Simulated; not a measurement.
# Se4Cl4Hg6, a composed functional: a self-consistent calculation at fixed positions

Program: an electronic-structure code (development build), plane waves with its own PAW datasets. The cell is disordered. It was generated, and needn't be a real material.

## Input

Lengths are in Å, energies in eV and positions fractional. Keys for the starting density, mixing and convergence are left out.

```yaml
crystal:
  lattice:
    - [7.642493, -0.511564, -0.896981]
    - [0.421436, 7.484422, 1.280893]
    - [0.344857, -1.074885, 7.059514]
  atoms:
    - { symbol: Se, position: [0.777596, 0.916654, 0.38668] }
    - { symbol: Se, position: [0.536148, 0.47871, 0.710999] }
    - { symbol: Se, position: [0.199108, 0.345715, 0.47105] }
    - { symbol: Se, position: [0.009888, 0.068114, 0.71615] }
    - { symbol: Cl, position: [0.230528, 0.572023, 0.92654] }
    - { symbol: Cl, position: [0.696791, 0.800914, 0.995623] }
    - { symbol: Cl, position: [0.892307, 0.549946, 0.326593] }
    - { symbol: Cl, position: [0.881026, 0.666809, 0.702218] }
    - { symbol: Hg, position: [0.473724, 0.062971, 0.764032] }
    - { symbol: Hg, position: [0.456744, 0.14046, 0.216997] }
    - { symbol: Hg, position: [0.230906, 0.763179, 0.541771] }
    - { symbol: Hg, position: [0.099979, 0.898918, 0.119589] }
    - { symbol: Hg, position: [0.806936, 0.289666, 0.008128] }
    - { symbol: Hg, position: [0.494435, 0.570884, 0.268412] }
kpoints:
  mp_grid: { grid: [3, 3, 3], shift: [0.5, 0.5, 0.0] }
magnetization:
  spin_polarized: false
scf:
  occupations: { method: fermi_dirac, width: 0.0411 }
  lower_state_search: "off"
hamiltonian:
  pseudopotentials: { kind: paw }
  xc:
    exchange: { pbe: { weight: 1.0, kappa: 0.722, mu: 0.1637 } }
    correlation: pbe
basis:
  ecutwfc: 420
```

## Result

- Free energy: -108332.8963 eV per cell, -7738.0640 eV per atom (its zero depends on the PAW datasets)
- Energy extrapolated to zero smearing: -108332.8593 eV per cell
- Valence electrons: 212
- k-points at the start of the run: 14
- Spin: not polarised

Electrons near each atom are the smooth valence density's integral over a sphere (radii in Å: Se 1.40, Cl 1.28, Hg 1.40). The spheres may overlap, only waves up to 11 Å⁻¹ are summed, and the values aren't ionic charges.

| Atom | Electrons |
|---|---|
| Se 1 | 14.50 |
| Se 2 | 14.49 |
| Se 3 | 14.52 |
| Se 4 | 14.53 |
| Cl 5 | 6.04 |
| Cl 6 | 6.03 |
| Cl 7 | 6.03 |
| Cl 8 | 6.02 |
| Hg 9 | 18.39 |
| Hg 10 | 18.38 |
| Hg 11 | 18.37 |
| Hg 12 | 18.37 |
| Hg 13 | 18.36 |
| Hg 14 | 18.33 |

Long-wave Fourier components of the smooth valence density, as its integral over the cell times exp(-iG·r), in electrons:

| h k l | d, Å | Re | Im |
|---|---|---|---|
| 1 0 0 | 7.696 | -14.9 | -9.58 |
| 0 1 0 | 7.600 | 14.2 | 1.23 |
| 0 0 1 | 7.136 | -8.10 | -6.54 |
| 1 -1 0 | 5.487 | 8.20 | -14.8 |
| 1 0 -1 | 5.387 | -1.40 | 17.9 |
| 1 1 0 | 5.332 | 26.4 | 11.9 |
| 0 1 1 | 5.253 | 17.6 | -12.5 |
| 0 1 -1 | 5.153 | 1.46 | -20.1 |
| 1 0 1 | 5.091 | 3.17 | 28.1 |
| 1 -1 -1 | 4.469 | -17.9 | -9.80 |
| 1 1 -1 | 4.324 | 4.44 | -17.8 |
| 1 -1 1 | 4.240 | -18.9 | -25.9 |
| 1 1 1 | 4.220 | 22.5 | -8.11 |
| 2 0 0 | 3.848 | 15.4 | 0.59 |

This state isn't known to be the ground state.
